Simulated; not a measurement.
# Ti2Se2, a composed functional: a self-consistent calculation at fixed positions

Program: an electronic-structure code (development build), plane waves with its own PAW datasets. The cell is a known structure type with other elements put in, at an estimated volume. It was generated, and needn't be a real material.

## Input

Lengths are in Å, energies in eV and positions fractional. Keys for the starting density, mixing and convergence are left out.

```yaml
crystal:
  lattice:
    - [2.001142, 3.466079, 0.0]
    - [-2.001142, 3.466079, 0.0]
    - [0.0, 0.0, 6.531772]
  atoms:
    - { symbol: Ti, position: [0.66667, 0.66666, 0.0], spin: 1.0 }
    - { symbol: Ti, position: [0.33334, 0.33333, 0.5], spin: 1.0 }
    - { symbol: Se, position: [0.66667, 0.66666, 0.375], spin: 0.0 }
    - { symbol: Se, position: [0.33334, 0.33333, 0.875], spin: 0.0 }
kpoints:
  mp_grid: { grid: [5, 5, 3], shift: [0, 0, 0] }
magnetization:
  spin_polarized: true
scf:
  occupations: { method: fermi_dirac }
hamiltonian:
  pseudopotentials: { kind: paw }
  xc:
    exchange: pbe
    correlation: pbe
    exx: [{ coeff: 0.26, omega: 1.067 }, { coeff: 0.04 }]
basis:
  ecutwfc: 420
```

## Result

- Free energy: -15941.7622 eV per cell, -3985.4406 eV per atom (its zero depends on the PAW datasets)
- Energy extrapolated to zero smearing: -15941.7035 eV per cell
- Valence electrons: 56
- k-points at the start of the run: 10
- Spin: collinear
- Total spin moment of the cell: about 4.0 μB

Electrons near each atom are the smooth valence density's integral over a sphere (radii in Å: Ti 1.40, Se 1.40). The spheres may overlap, only waves up to 11 Å⁻¹ are summed, and the values aren't ionic charges. The spin moments are the program's own, from other spheres that don't overlap.

| Atom | Electrons | Spin moment, μB |
|---|---|---|
| Ti 1 | 11.05 | 1.36 |
| Ti 2 | 11.05 | 1.36 |
| Se 3 | 15.36 | -0.03 |
| Se 4 | 15.36 | -0.03 |

Long-wave Fourier components of the smooth valence density, as its integral over the cell times exp(-iG·r), in electrons:

| h k l | d, Å | Re | Im |
|---|---|---|---|
| 0 1 0 | 3.466 | -20.0 | 0.00 |
| 1 0 0 | 3.466 | -20.0 | 0.00 |
| 1 1 0 | 3.466 | -20.0 | 0.00 |
| 0 0 2 | 3.266 | 15.6 | 23.1 |
| 0 1 1 | 3.062 | 13.6 | -0.69 |
| 0 1 -1 | 3.062 | -13.6 | -0.69 |
| 1 0 1 | 3.062 | 13.6 | -0.69 |
| 1 0 -1 | 3.062 | -13.6 | -0.69 |
| 1 1 1 | 3.062 | -13.6 | 0.69 |
| 1 1 -1 | 3.062 | 13.6 | 0.69 |
| 0 1 2 | 2.377 | -6.02 | -9.10 |
| 0 1 -2 | 2.377 | -6.02 | 9.10 |
| 1 0 2 | 2.377 | -6.02 | -9.10 |
| 1 0 -2 | 2.377 | -6.02 | 9.10 |

This state isn't known to be the ground state.
